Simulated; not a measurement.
# S2Cu2Lu2P2, PBE: a self-consistent calculation at fixed positions

Program: an electronic-structure code (development build), plane waves with its own PAW datasets. The cell is a known structure type with other elements put in, at an estimated volume. It was generated, and needn't be a real material.

## Input

Lengths are in Å, energies in eV and positions fractional. Keys for the starting density, mixing and convergence are left out.

```yaml
crystal:
  lattice:
    - [4.008827, 0.0, 0.0]
    - [0.0, 4.008827, 0.0]
    - [0.0, 0.0, 8.530561]
  atoms:
    - { symbol: S, position: [0.25, 0.25, 0.67] }
    - { symbol: S, position: [0.75, 0.75, 0.33] }
    - { symbol: Cu, position: [0.25, 0.75, 0.5] }
    - { symbol: Cu, position: [0.75, 0.25, 0.5] }
    - { symbol: Lu, position: [0.25, 0.25, 0.1508] }
    - { symbol: Lu, position: [0.75, 0.75, 0.8492] }
    - { symbol: P, position: [0.25, 0.75, 0.0] }
    - { symbol: P, position: [0.75, 0.25, 0.0] }
kpoints:
  mp_grid: { grid: [5, 5, 2], shift: [0.0, 0.0, 0.0] }
magnetization:
  spin_polarized: false
scf:
  occupations: { method: fermi_dirac }
  lower_state_search: "off"
hamiltonian:
  pseudopotentials: { kind: paw }
  xc: pbe
basis:
  ecutwfc: 420
```

## Result

- Free energy: -46032.4521 eV per cell, -5754.0565 eV per atom (its zero depends on the PAW datasets)
- Energy extrapolated to zero smearing: -46032.4109 eV per cell
- Valence electrons: 110
- k-points at the start of the run: 12
- Spin: not polarised

Electrons near each atom are the smooth valence density's integral over a sphere (radii in Å: S 1.32, Cu 1.40, Lu 1.40, P 1.39). The spheres may overlap, only waves up to 11 Å⁻¹ are summed, and the values aren't ionic charges.

| Atom | Electrons |
|---|---|
| S 1 | 5.35 |
| S 2 | 5.35 |
| Cu 3 | 18.42 |
| Cu 4 | 18.42 |
| Lu 5 | 23.45 |
| Lu 6 | 23.45 |
| P 7 | 5.21 |
| P 8 | 5.21 |

Long-wave Fourier components of the smooth valence density, as its integral over the cell times exp(-iG·r), in electrons:

| h k l | d, Å | Re | Im |
|---|---|---|---|
| 0 0 1 | 8.531 | -5.37 | 0.00 |
| 0 0 2 | 4.265 | 22.1 | 0.00 |
| 0 1 1 | 3.628 | -24.7 | 0.00 |
| 0 1 -1 | 3.628 | 24.7 | 0.00 |
| 1 0 1 | 3.628 | -24.7 | 0.00 |
| 1 0 -1 | 3.628 | 24.7 | 0.00 |
| 0 1 2 | 2.921 | -36.4 | 0.00 |
| 0 1 -2 | 2.921 | 36.4 | 0.00 |
| 1 0 2 | 2.921 | -36.4 | 0.00 |
| 1 0 -2 | 2.921 | 36.4 | 0.00 |
| 0 0 3 | 2.844 | -52.5 | 0.00 |
| 1 1 0 | 2.835 | -6.20 | 0.00 |
| 1 -1 0 | 2.835 | 6.20 | 0.00 |
| 1 1 1 | 2.690 | -41.5 | 0.00 |

This state isn't known to be the ground state.
